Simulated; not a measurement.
# AgN2C2S2, r2SCAN: a self-consistent calculation at fixed positions

Program: an electronic-structure code (development build), plane waves with its own PAW datasets. The cell is a known structure type with other elements put in, at an estimated volume. It was generated, and needn't be a real material.

## Input

Lengths are in Å, energies in eV and positions fractional. Keys for the starting density, mixing and convergence are left out.

```yaml
crystal:
  lattice:
    - [0.0, 3.956324, 0.0]
    - [5.521673, -1.978162, 0.0]
    - [1.676984, 0.0, -6.109924]
  atoms:
    - { symbol: Ag, position: [0.0, 0.0, 0.0] }
    - { symbol: "N", position: [0.8555, 0.711, 0.8277] }
    - { symbol: "N", position: [0.1445, 0.289, 0.1723] }
    - { symbol: C, position: [0.7535, 0.507, 0.7722] }
    - { symbol: C, position: [0.2465, 0.493, 0.2278] }
    - { symbol: S, position: [0.6257, 0.2514, 0.7279] }
    - { symbol: S, position: [0.3743, 0.7486, 0.2721] }
kpoints:
  mp_grid: { grid: [5, 4, 3], shift: [0.0, 0.0, 0.5] }
magnetization:
  spin_polarized: false
scf:
  occupations: { method: fermi_dirac, width: 0.0182 }
  lower_state_search: "off"
hamiltonian:
  pseudopotentials: { kind: paw }
  xc: r2scan
basis:
  ecutwfc: 500
```

## Result

- Free energy: -10684.4458 eV per cell, -1526.3494 eV per atom (its zero depends on the PAW datasets)
- Energy extrapolated to zero smearing: -10684.4421 eV per cell
- Valence electrons: 49
- k-points at the start of the run: 31
- Spin: not polarised

Electrons near each atom are the smooth valence density's integral over a sphere (radii in Å: Ag 1.40, N 1.02, C 1.06, S 1.32). The spheres may overlap, only waves up to 11 Å⁻¹ are summed, and the values aren't ionic charges.

| Atom | Electrons |
|---|---|
| Ag 1 | 18.00 |
| N 2 | 5.10 |
| N 3 | 5.10 |
| C 4 | 4.73 |
| C 5 | 4.73 |
| S 6 | 5.87 |
| S 7 | 5.87 |

Long-wave Fourier components of the smooth valence density, as its integral over the cell times exp(-iG·r), in electrons:

| h k l | d, Å | Re | Im |
|---|---|---|---|
| 0 0 1 | 6.110 | 20.8 | 0.00 |
| 0 1 0 | 5.325 | 7.64 | 0.00 |
| 0 1 1 | 4.673 | 14.6 | 0.00 |
| 1 0 0 | 3.709 | 14.4 | 0.00 |
| 1 -1 0 | 3.709 | 14.4 | 0.00 |
| 0 1 -1 | 3.573 | 12.6 | 0.00 |
| 1 -1 -1 | 3.308 | 2.04 | 0.00 |
| 1 0 1 | 3.308 | 2.04 | 0.00 |
| 0 0 2 | 3.055 | -0.41 | 0.00 |
| 1 0 -1 | 3.048 | 28.0 | 0.00 |
| 1 -1 1 | 3.048 | 28.0 | 0.00 |
| 0 1 2 | 3.017 | 11.1 | 0.00 |
| 0 2 1 | 2.718 | 13.0 | 0.00 |
| 0 2 0 | 2.662 | 5.71 | 0.00 |

This state isn't known to be the ground state.
